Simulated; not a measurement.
# Ba2H2GeSiGa2, a composed functional: a self-consistent calculation at fixed positions

Program: an electronic-structure code (development build), plane waves with its own PAW datasets. The cell is a crystal's, with a point defect. It was generated, and needn't be a real material.

## Input

Lengths are in Å, energies in eV and positions fractional. Keys for the starting density, mixing and convergence are left out.

```yaml
crystal:
  lattice:
    - [6.453484, 3.704351, -0.021251]
    - [-2.188771, 3.769492, 0.050222]
    - [-0.043785, 0.045774, 5.220266]
  atoms:
    - { symbol: Ba, position: [0.993391, 0.005428, 0.999929] }
    - { symbol: Ba, position: [0.490819, 0.49471, 0.006079] }
    - { symbol: H, position: [0.340068, 0.014718, 0.857134] }
    - { symbol: H, position: [0.827226, 0.492088, 0.860158] }
    - { symbol: Ge, position: [0.165197, 0.494675, 0.437645] }
    - { symbol: Si, position: [0.66818, 0.984453, 0.452724] }
    - { symbol: Ga, position: [0.340851, 0.991132, 0.530181] }
    - { symbol: Ga, position: [0.830829, 0.508617, 0.541115] }
kpoints:
  mp_grid: { grid: [3, 4, 4], shift: [0.5, 0.5, 0.0] }
magnetization:
  spin_polarized: false
scf:
  occupations: { method: fermi_dirac, width: 0.0743 }
  lower_state_search: "off"
hamiltonian:
  pseudopotentials: { kind: paw }
  xc:
    exchange: { pbe: { weight: 1.0, kappa: 1.285, mu: 0.2116 } }
    correlation: pbesol
basis:
  ecutwfc: 420
```

## Result

- Free energy: -24472.5932 eV per cell, -3059.0742 eV per atom (its zero depends on the PAW datasets)
- Energy extrapolated to zero smearing: -24472.5931 eV per cell
- Valence electrons: 66
- k-points at the start of the run: 24
- Spin: not polarised

Electrons near each atom are the smooth valence density's integral over a sphere (radii in Å: Ba 1.40, H 0.66, Ge 1.40, Si 1.40, Ga 1.40). The spheres may overlap, only waves up to 11 Å⁻¹ are summed, and the values aren't ionic charges.

| Atom | Electrons |
|---|---|
| Ba 1 | 7.39 |
| Ba 2 | 7.41 |
| H 3 | 0.70 |
| H 4 | 0.70 |
| Ge 5 | 13.01 |
| Si 6 | 3.30 |
| Ga 7 | 12.19 |
| Ga 8 | 12.21 |

Long-wave Fourier components of the smooth valence density, as its integral over the cell times exp(-iG·r), in electrons:

| h k l | d, Å | Re | Im |
|---|---|---|---|
| 1 0 0 | 7.441 | 4.29 | -8.06 |
| 0 0 1 | 5.219 | -21.4 | 0.68 |
| 0 1 0 | 4.358 | -9.29 | 0.51 |
| 1 0 -1 | 4.284 | 0.19 | 8.55 |
| 1 0 1 | 4.261 | -7.65 | 5.54 |
| 1 -1 0 | 3.768 | -7.60 | -6.92 |
| 1 1 0 | 3.752 | -8.60 | -7.52 |
| 2 0 0 | 3.720 | -7.13 | 8.97 |
| 0 1 1 | 3.384 | 7.76 | 1.84 |
| 0 1 -1 | 3.308 | 8.19 | -4.20 |
| 1 -1 -1 | 3.089 | 12.5 | 6.61 |
| 1 1 1 | 3.072 | 29.4 | 5.76 |
| 2 0 -1 | 3.038 | 28.0 | -4.72 |
| 1 -1 1 | 3.022 | 28.4 | 5.08 |

This state isn't known to be the ground state.
